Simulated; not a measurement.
# As2O6Ba6B2, r2SCAN: a self-consistent calculation at fixed positions

Program: an electronic-structure code (development build), plane waves with its own PAW datasets. The cell matches entry 8103921 of the Crystallography Open Database, at 1.003 times its volume per atom.

## Input

Lengths are in Å, energies in eV and positions fractional. Keys for the starting density, mixing and convergence are left out.

```yaml
crystal:
  lattice:
    - [5.53300446, 0.0, 0.0]
    - [-2.76650223, 4.79172399, 0.0]
    - [0.0, 0.0, 13.61831742]
  atoms:
    - { symbol: As, position: [0.0, 0.0, 0.0] }
    - { symbol: As, position: [0.0, 0.0, 0.5] }
    - { symbol: O, position: [0.5225, 0.045, 0.25] }
    - { symbol: O, position: [0.4775, 0.5225, 0.75] }
    - { symbol: O, position: [0.955, 0.4775, 0.25] }
    - { symbol: O, position: [0.4775, 0.955, 0.75] }
    - { symbol: O, position: [0.5225, 0.4775, 0.25] }
    - { symbol: O, position: [0.045, 0.5225, 0.75] }
    - { symbol: Ba, position: [0.33333, 0.66667, 0.09945] }
    - { symbol: Ba, position: [0.66666, 0.33333, 0.59945] }
    - { symbol: Ba, position: [0.33333, 0.66667, 0.40055] }
    - { symbol: Ba, position: [0.66667, 0.33334, 0.90055] }
    - { symbol: B, position: [0.33333, 0.66667, 0.75] }
    - { symbol: B, position: [0.66666, 0.33333, 0.25] }
    - { symbol: Ba, position: [0.0, 0.0, 0.25] }
    - { symbol: Ba, position: [0.0, 0.0, 0.75] }
kpoints:
  mp_grid: { grid: [4, 4, 2], shift: [0.0, 0.0, 0.0] }
magnetization:
  spin_polarized: false
scf:
  occupations: { method: cold, width: 0.0109 }
  lower_state_search: "off"
hamiltonian:
  pseudopotentials: { kind: paw }
  xc: r2scan
basis:
  ecutwfc: 500
```

## Result

- Free energy: -49265.5474 eV per cell, -3079.0967 eV per atom (its zero depends on the PAW datasets)
- Energy extrapolated to zero smearing: -49265.5474 eV per cell
- Valence electrons: 132
- k-points at the start of the run: 8
- Spin: not polarised

Electrons near each atom are the smooth valence density's integral over a sphere (radii in Å: As 1.40, O 0.95, Ba 1.40, B 1.15). The spheres may overlap, only waves up to 11 Å⁻¹ are summed, and the values aren't ionic charges.

| Atom | Electrons |
|---|---|
| As 1 | 14.08 |
| As 2 | 14.08 |
| O 3 | 5.89 |
| O 4 | 5.89 |
| O 5 | 5.89 |
| O 6 | 5.89 |
| O 7 | 5.89 |
| O 8 | 5.89 |
| Ba 9 | 7.35 |
| Ba 10 | 7.35 |
| Ba 11 | 7.35 |
| Ba 12 | 7.35 |
| B 13 | 5.31 |
| B 14 | 5.31 |
| Ba 15 | 7.41 |
| Ba 16 | 7.41 |

Long-wave Fourier components of the smooth valence density, as the integral over the cell of the density times exp(-iG·r), in electrons:

| h k l | d, Å | Re | Im |
|---|---|---|---|
| 0 0 2 | 6.809 | -17.5 | 0.00 |
| 0 1 0 | 4.792 | 12.8 | 0.00 |
| 1 0 0 | 4.792 | 12.8 | 0.00 |
| 1 -1 0 | 4.792 | 12.8 | 0.00 |
| 0 1 1 | 4.520 | 2.62 | 0.00 |
| 0 1 -1 | 4.520 | -2.62 | 0.00 |
| 1 0 1 | 4.520 | -2.62 | 0.00 |
| 1 0 -1 | 4.520 | 2.62 | 0.00 |
| 1 -1 1 | 4.520 | 2.62 | 0.00 |
| 1 -1 -1 | 4.520 | -2.62 | 0.00 |
| 0 1 2 | 3.919 | 22.7 | 0.00 |
| 0 1 -2 | 3.919 | 22.7 | 0.00 |
| 1 0 2 | 3.919 | 22.7 | 0.00 |
| 1 0 -2 | 3.919 | 22.7 | 0.00 |

This state isn't known to be the ground state.
